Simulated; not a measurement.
# Sr2O3CoNi, r2SCAN: a self-consistent calculation at fixed positions

Program: an electronic-structure code (development build), plane waves with its own PAW datasets. The cell is a crystal's, with a point defect. It was generated, and needn't be a real material.

## Input

Lengths are in Å, energies in eV and positions fractional. Keys for the starting density, mixing and convergence are left out.

```yaml
crystal:
  lattice:
    - [2.569385, 2.556168, 0.050642]
    - [2.654654, -2.639394, 0.015031]
    - [1.506119, -0.104104, -11.648907]
  atoms:
    - { symbol: Sr, position: [0.463316, 0.405411, 0.721809] }
    - { symbol: Sr, position: [0.618613, 0.562088, 0.274977] }
    - { symbol: O, position: [0.014392, 0.981427, 0.651023] }
    - { symbol: O, position: [0.008702, 0.994061, 0.354928] }
    - { symbol: Co, position: [0.964633, 0.922864, 0.512428] }
    - { symbol: O, position: [0.507538, 0.531097, 0.50754] }
    - { symbol: Ni, position: [0.819745, 0.884231, 0.951027] }
kpoints:
  mp_grid: { grid: [5, 5, 2], shift: [0.0, 0.5, 0.5] }
magnetization:
  spin_polarized: false
scf:
  occupations: { method: fermi_dirac, width: 0.0143 }
  lower_state_search: "off"
hamiltonian:
  pseudopotentials: { kind: paw }
  xc: r2scan
total_charge: 2
basis:
  ecutwfc: 500
```

## Result

- Free energy: -19800.9686 eV per cell, -2828.7098 eV per atom (its zero depends on the PAW datasets)
- Energy extrapolated to zero smearing: -19800.9604 eV per cell
- Valence electrons: 71
- k-points at the start of the run: 25
- Spin: not polarised

Electrons near each atom are the smooth valence density's integral over a sphere (radii in Å: Sr 1.40, O 0.95, Co 1.39, Ni 1.38). The spheres may overlap, only waves up to 11 Å⁻¹ are summed, and the values aren't ionic charges.

| Atom | Electrons |
|---|---|
| Sr 1 | 7.93 |
| Sr 2 | 7.90 |
| O 3 | 5.64 |
| O 4 | 5.55 |
| Co 5 | 16.93 |
| O 6 | 5.35 |
| Ni 7 | 16.69 |

Long-wave Fourier components of the smooth valence density, as its integral over the cell times exp(-iG·r), in electrons:

| h k l | d, Å | Re | Im |
|---|---|---|---|
| 0 0 1 | 11.666 | -15.9 | 7.01 |
| 0 0 2 | 5.833 | 16.5 | 6.58 |
| 0 0 3 | 3.889 | 6.27 | 15.5 |
| 0 1 0 | 3.727 | 18.1 | 16.8 |
| 0 1 1 | 3.650 | 0.57 | 6.43 |
| 1 0 0 | 3.616 | 14.6 | 18.2 |
| 1 0 1 | 3.525 | -5.61 | 10.8 |
| 0 1 -1 | 3.458 | -2.08 | -2.72 |
| 1 0 -1 | 3.387 | -7.06 | 7.82 |
| 0 1 2 | 3.282 | 15.3 | 20.1 |
| 1 0 2 | 3.175 | 9.30 | 13.9 |
| 0 1 -2 | 3.016 | 25.2 | 9.73 |
| 1 0 -2 | 2.980 | 25.1 | 8.56 |
| 0 0 4 | 2.917 | 19.9 | 8.83 |

This state isn't known to be the ground state.
